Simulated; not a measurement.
# Pb6P2, PBE: a self-consistent calculation at fixed positions

Program: an electronic-structure code (development build), plane waves with its own PAW datasets. The cell is a known structure type with other elements put in, at an estimated volume. It was generated, and needn't be a real material.

## Input

Lengths are in Å, energies in eV and positions fractional. Keys for the starting density, mixing and convergence are left out.

```yaml
crystal:
  lattice:
    - [5.399105, 0.0, 0.0]
    - [-2.699552, 4.675768, 0.0]
    - [0.0, 0.0, 9.648318]
  atoms:
    - { symbol: Pb, position: [0.0, 0.0, 0.25] }
    - { symbol: Pb, position: [0.0, 0.0, 0.75] }
    - { symbol: Pb, position: [0.3333, 0.6667, 0.5839] }
    - { symbol: Pb, position: [0.6666, 0.3333, 0.0839] }
    - { symbol: Pb, position: [0.3333, 0.6667, 0.9161] }
    - { symbol: Pb, position: [0.6667, 0.3334, 0.4161] }
    - { symbol: P, position: [0.3333, 0.6667, 0.25] }
    - { symbol: P, position: [0.6666, 0.3333, 0.75] }
kpoints:
  mp_grid: { grid: [4, 4, 2], shift: [0.0, 0.0, 0.0] }
magnetization:
  spin_polarized: false
scf:
  occupations: { method: fermi_dirac }
  lower_state_search: "off"
hamiltonian:
  pseudopotentials: { kind: paw }
  xc: pbe
basis:
  ecutwfc: 420
```

## Result

- Free energy: -72947.7011 eV per cell, -9118.4626 eV per atom (its zero depends on the PAW datasets)
- Energy extrapolated to zero smearing: -72947.6006 eV per cell
- Valence electrons: 94
- k-points at the start of the run: 20
- Spin: not polarised

Electrons near each atom are the smooth valence density's integral over a sphere (radii in Å: Pb 1.40, P 1.39). The spheres may overlap, only waves up to 11 Å⁻¹ are summed, and the values aren't ionic charges.

| Atom | Electrons |
|---|---|
| Pb 1 | 11.90 |
| Pb 2 | 11.90 |
| Pb 3 | 11.91 |
| Pb 4 | 11.91 |
| Pb 5 | 11.91 |
| Pb 6 | 11.91 |
| P 7 | 4.07 |
| P 8 | 4.07 |

Long-wave Fourier components of the smooth valence density, as its integral over the cell times exp(-iG·r), in electrons:

| h k l | d, Å | Re | Im |
|---|---|---|---|
| 0 0 2 | 4.824 | -7.03 | 0.00 |
| 0 1 0 | 4.676 | -3.33 | 0.00 |
| 1 0 0 | 4.676 | -3.33 | 0.00 |
| 1 -1 0 | 4.676 | -3.33 | -0.01 |
| 0 1 1 | 4.208 | -11.9 | 0.00 |
| 0 1 -1 | 4.208 | 11.9 | -0.01 |
| 1 0 1 | 4.208 | 11.9 | 0.00 |
| 1 0 -1 | 4.208 | -11.9 | 0.00 |
| 1 -1 1 | 4.208 | -11.9 | 0.00 |
| 1 -1 -1 | 4.208 | 11.9 | 0.00 |
| 0 1 2 | 3.357 | -22.6 | 0.00 |
| 0 1 -2 | 3.357 | -22.5 | 0.01 |
| 1 0 2 | 3.357 | -22.6 | 0.00 |
| 1 0 -2 | 3.357 | -22.5 | 0.00 |

This state isn't known to be the ground state.
